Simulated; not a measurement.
# Ti2Fe4O7, PBE +U: a self-consistent calculation at fixed positions

Program: an electronic-structure code (development build), plane waves with its own PAW datasets. The cell is a known structure type with other elements put in, at an estimated volume. It was generated, and needn't be a real material.

## Input

Lengths are in Å, energies in eV and positions fractional. Keys for the starting density, mixing and convergence are left out.

```yaml
crystal:
  lattice:
    - [0.0, 4.02124259, 4.02124259]
    - [4.02124259, 0.0, 4.02124259]
    - [4.02124259, 4.02124259, 0.0]
  atoms:
    - { symbol: Ti, position: [0.0, 0.0, 0.0], spin: 1.0 }
    - { symbol: Ti, position: [0.25, 0.25, 0.25], spin: 1.0 }
    - { symbol: Fe, position: [0.6158, 0.6158, 0.6158], spin: 4.0 }
    - { symbol: Fe, position: [0.1526, 0.6158, 0.6158], spin: 4.0 }
    - { symbol: Fe, position: [0.6158, 0.6158, 0.1526], spin: 4.0 }
    - { symbol: Fe, position: [0.6158, 0.1526, 0.6158], spin: 4.0 }
    - { symbol: O, position: [0.757, 0.243, 0.243] }
    - { symbol: O, position: [0.757, 0.243, 0.757] }
    - { symbol: O, position: [0.243, 0.757, 0.757] }
    - { symbol: O, position: [0.243, 0.757, 0.243] }
    - { symbol: O, position: [0.757, 0.757, 0.243] }
    - { symbol: O, position: [0.243, 0.243, 0.757] }
    - { symbol: O, position: [0.75, 0.75, 0.75] }
kpoints:
  mp_grid: { grid: [4, 4, 4], shift: [0.0, 0.0, 0.0] }
magnetization:
  spin_polarized: true
scf:
  occupations: { method: fermi_dirac }
hamiltonian:
  pseudopotentials: { kind: paw }
  xc: pbe
  hubbard:
    projectors: all-electron-ortho-atomic
    sites:
      - { species: Fe, l: d, u_eff: 2.17 }
      - { species: Ti, l: d, u_eff: 2.66 }
basis:
  ecutwfc: 420
```

## Result

- Free energy: -26880.0560 eV per cell, -2067.6966 eV per atom (its zero depends on the PAW datasets)
- Energy extrapolated to zero smearing: -26879.9867 eV per cell
- Valence electrons: 130
- k-points at the start of the run: 36 (the crystal's symmetry wasn't imposed)
- Spin: collinear
- Total spin moment of the cell: about 2.2 μB

Electrons near each atom are the smooth valence density's integral over a sphere (radii in Å: Ti 1.40, Fe 1.40, O 0.95). The spheres may overlap, only waves up to 11 Å⁻¹ are summed, and the values aren't ionic charges. The spin moments are the program's own, from other spheres that don't overlap.

| Atom | Electrons | Spin moment, μB |
|---|---|---|
| Ti 1 | 12.01 | 0.02 |
| Ti 2 | 10.39 | 1.90 |
| Fe 3 | 17.80 | 2.53 |
| Fe 4 | 17.80 | -2.54 |
| Fe 5 | 17.80 | 2.53 |
| Fe 6 | 17.80 | -2.55 |
| O 7 | 5.93 | 0.00 |
| O 8 | 5.93 | -0.01 |
| O 9 | 5.93 | 0.00 |
| O 10 | 5.93 | -0.01 |
| O 11 | 5.94 | 0.12 |
| O 12 | 5.94 | -0.13 |
| O 13 | 5.89 | 0.00 |

Long-wave Fourier components of the smooth valence density, as its integral over the cell times exp(-iG·r), in electrons:

| h k l | d, Å | Re | Im |
|---|---|---|---|
| 0 0 1 | 4.643 | -11.9 | 12.1 |
| 0 1 0 | 4.643 | -11.9 | 12.1 |
| 1 0 0 | 4.643 | -11.9 | 12.1 |
| 1 1 1 | 4.643 | -11.9 | -12.1 |
| 0 1 1 | 4.021 | 11.3 | 0.00 |
| 1 0 1 | 4.021 | 11.3 | 0.00 |
| 1 1 0 | 4.021 | 11.2 | 0.00 |
| 1 2 1 | 2.843 | 10.2 | 0.00 |
| 2 1 1 | 2.843 | 10.3 | 0.00 |
| 0 1 -1 | 2.843 | 10.2 | 0.00 |
| 1 0 -1 | 2.843 | 10.2 | 0.00 |
| 1 1 2 | 2.843 | 10.4 | 0.00 |
| 1 -1 0 | 2.843 | 10.4 | 0.00 |
| 0 1 2 | 2.425 | 18.3 | 16.8 |

This state isn't known to be the ground state.
